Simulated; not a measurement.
# Bi4Ir3, r2SCANh: a self-consistent calculation at fixed positions

Program: an electronic-structure code (development build), plane waves with its own PAW datasets. The cell is a known structure type with other elements put in, at an estimated volume. It was generated, and needn't be a real material.

## Input

Lengths are in Å, energies in eV and positions fractional. Keys for the starting density, mixing and convergence are left out.

```yaml
crystal:
  lattice:
    - [1.986627, 3.440933, 0.0]
    - [-1.986627, 3.440933, 0.0]
    - [0.0, -2.293955, 12.506969]
  atoms:
    - { symbol: Bi, position: [0.142, 0.142, 0.426] }
    - { symbol: Bi, position: [0.858, 0.858, 0.574] }
    - { symbol: Bi, position: [0.287, 0.287, 0.861] }
    - { symbol: Bi, position: [0.713, 0.713, 0.139] }
    - { symbol: Ir, position: [0.0, 0.0, 0.0] }
    - { symbol: Ir, position: [0.426, 0.426, 0.278] }
    - { symbol: Ir, position: [0.574, 0.574, 0.722] }
kpoints:
  mp_grid: { grid: [3, 3, 1], shift: [0, 0, 0] }
magnetization:
  spin_polarized: false
scf:
  occupations: { method: fermi_dirac, width: 0.0166 }
hamiltonian:
  pseudopotentials: { kind: paw }
  xc: r2scanh
basis:
  ecutwfc: 500
```

## Result

The hybrid ran on the mesh above. Its free energy and density were then corrected to a 5×5×2 mesh, by adding the change that an r2SCAN run showed between the two meshes.

- Free energy: -85477.2156 eV per cell, -12211.0308 eV per atom (its zero depends on the PAW datasets)
- Valence electrons: 111
- k-points at the start of the run: 4
- Spin: not polarised

Electrons near each atom are the smooth valence density's integral over a sphere (radii in Å: Bi 1.40, Ir 1.40). The spheres may overlap, only waves up to 11 Å⁻¹ are summed, and the values aren't ionic charges.

| Atom | Electrons |
|---|---|
| Bi 1 | 12.89 |
| Bi 2 | 12.89 |
| Bi 3 | 12.83 |
| Bi 4 | 12.83 |
| Ir 5 | 15.88 |
| Ir 6 | 15.83 |
| Ir 7 | 15.83 |

Long-wave Fourier components of the smooth valence density, as its integral over the cell times exp(-iG·r), in electrons:

| h k l | d, Å | Re | Im |
|---|---|---|---|
| 0 0 1 | 12.507 | 3.51 | 0.00 |
| 0 0 2 | 6.253 | -2.52 | 0.00 |
| 0 0 3 | 4.169 | 4.18 | 0.00 |
| 1 0 0 | 3.427 | -1.72 | 0.00 |
| 1 1 -1 | 3.427 | -1.73 | 0.00 |
| 0 1 0 | 3.427 | -1.72 | 0.00 |
| 1 0 -1 | 3.385 | 4.89 | 0.00 |
| 1 1 0 | 3.385 | 4.90 | 0.00 |
| 0 1 -1 | 3.385 | 4.89 | 0.00 |
| 1 0 1 | 3.230 | -0.68 | 0.00 |
| 1 1 -2 | 3.230 | -0.69 | 0.00 |
| 0 1 1 | 3.230 | -0.68 | 0.00 |
| 1 0 -2 | 3.128 | 5.50 | 0.00 |
| 1 1 1 | 3.128 | 5.52 | 0.00 |

This state isn't known to be the ground state.
